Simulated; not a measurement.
# W4Hf2, r2SCAN: a self-consistent calculation at fixed positions

Program: an electronic-structure code (development build), plane waves with its own PAW datasets. The cell is a slab in vacuum. It was generated, and needn't be a real material.

## Input

Lengths are in Å, energies in eV and positions fractional. Keys for the starting density, mixing and convergence are left out.

```yaml
crystal:
  lattice:
    - [5.392755, 0.0, 0.0]
    - [-2.855525, 4.570351, 0.0]
    - [0.0, 0.0, 20.89479817]
  atoms:
    - { symbol: W, position: [0.769907, 0.713075, 0.4841031] }
    - { symbol: W, position: [0.275888, 0.22892, 0.48554736] }
    - { symbol: W, position: [0.946886, 0.049991, 0.59320019] }
    - { symbol: W, position: [0.765774, 0.213156, 0.48718808] }
    - { symbol: Hf, position: [0.282181, 0.718391, 0.56456845] }
    - { symbol: Hf, position: [0.265923, 0.731921, 0.40679981] }
kpoints:
  mp_grid: { grid: [4, 4, 1], shift: [0.5, 0.5, 0.0] }
magnetization:
  spin_polarized: false
scf:
  occupations: { method: fermi_dirac }
  lower_state_search: "off"
hamiltonian:
  pseudopotentials: { kind: paw }
  xc: r2scan
efield:
  axis: 3
  dipole_correction: true
basis:
  ecutwfc: 500
```

## Result

- Free energy: -73044.5287 eV per cell, -12174.0881 eV per atom (its zero depends on the PAW datasets)
- Energy extrapolated to zero smearing: -73044.3687 eV per cell
- Valence electrons: 108
- k-points at the start of the run: 8
- Spin: not polarised

Electrons near each atom are the smooth valence density's integral over a sphere (radii in Å: W 1.40, Hf 1.40). The spheres may overlap, only waves up to 11 Å⁻¹ are summed, and the values aren't ionic charges.

| Atom | Electrons |
|---|---|
| W 1 | 12.53 |
| W 2 | 12.54 |
| W 3 | 12.29 |
| W 4 | 12.48 |
| Hf 5 | 23.76 |
| Hf 6 | 23.73 |

Long-wave Fourier components of the smooth valence density, as its integral over the cell times exp(-iG·r), in electrons:

| h k l | d, Å | Re | Im |
|---|---|---|---|
| 0 0 1 | 20.895 | -97.8 | -0.16 |
| 0 0 2 | 10.447 | 71.2 | -0.12 |
| 0 0 3 | 6.965 | -37.5 | 1.05 |
| 0 0 4 | 5.224 | 7.06 | -2.42 |
| 1 -1 0 | 4.715 | -22.3 | 15.9 |
| 1 -1 1 | 4.599 | 14.1 | -6.28 |
| 1 -1 -1 | 4.599 | 23.2 | -20.4 |
| 1 0 0 | 4.574 | 3.91 | -28.1 |
| 0 1 0 | 4.570 | 4.50 | 28.3 |
| 1 0 1 | 4.468 | -7.19 | 28.1 |
| 1 0 -1 | 4.468 | 1.26 | 18.8 |
| 0 1 1 | 4.465 | 0.72 | -18.8 |
| 0 1 -1 | 4.465 | -7.87 | -28.5 |
| 1 -1 2 | 4.298 | -0.83 | -3.24 |

This state isn't known to be the ground state.
